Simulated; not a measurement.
# GaSe, Hartree-Fock: a self-consistent calculation at fixed positions

Program: an electronic-structure code (development build), plane waves with its own PAW datasets. The cell is a known structure type with other elements put in, at an estimated volume. It was generated, and needn't be a real material.

## Input

Lengths are in Å, energies in eV and positions fractional. Keys for the starting density, mixing and convergence are left out.

```yaml
crystal:
  lattice:
    - [0.0, 2.821435, 2.821435]
    - [2.821435, 0.0, 2.821435]
    - [2.821435, 2.821435, 0.0]
  atoms:
    - { symbol: Ga, position: [0.0, 0.0, 0.0] }
    - { symbol: Se, position: [0.25, 0.25, 0.25] }
kpoints:
  mp_grid: { grid: [3, 3, 3], shift: [0, 0, 0] }
magnetization:
  spin_polarized: false
scf:
  occupations: { method: fermi_dirac }
hamiltonian:
  pseudopotentials: { kind: paw }
  xc: hf
basis:
  ecutwfc: 420
```

## Result

The hybrid ran on the mesh above. Its free energy and density were then corrected to a 6×6×6 mesh, by adding the change that a PBE run showed between the two meshes.

- Free energy: -9173.4515 eV per cell, -4586.7258 eV per atom (its zero depends on the PAW datasets)
- Valence electrons: 29
- k-points at the start of the run: 4
- Spin: not polarised

Electrons near each atom are the smooth valence density's integral over a sphere (radii in Å: Ga 1.40, Se 1.40). The spheres may overlap, only waves up to 11 Å⁻¹ are summed, and the values aren't ionic charges.

| Atom | Electrons |
|---|---|
| Ga 1 | 12.03 |
| Se 2 | 15.22 |

Long-wave Fourier components of the smooth valence density, as its integral over the cell times exp(-iG·r), in electrons:

| h k l | d, Å | Re | Im |
|---|---|---|---|
| 0 0 1 | 3.258 | 9.41 | -11.5 |
| 0 1 0 | 3.258 | 9.41 | -11.5 |
| 1 0 0 | 3.258 | 9.41 | -11.5 |
| 1 1 1 | 3.258 | 9.41 | 11.5 |
| 0 1 1 | 2.821 | -1.64 | 0.00 |
| 1 0 1 | 2.821 | -1.64 | 0.00 |
| 1 1 0 | 2.821 | -1.64 | 0.00 |
| 0 1 -1 | 1.995 | 14.7 | 0.00 |
| 1 0 -1 | 1.995 | 14.7 | 0.00 |
| 1 1 2 | 1.995 | 14.7 | 0.00 |
| 1 2 1 | 1.995 | 14.7 | 0.00 |
| 1 -1 0 | 1.995 | 14.7 | 0.00 |
| 2 1 1 | 1.995 | 14.7 | 0.00 |
| 0 1 2 | 1.701 | 6.10 | 6.47 |

A later search on this cell and these settings reached a state 52 meV per atom lower, so the state above isn't the ground state.
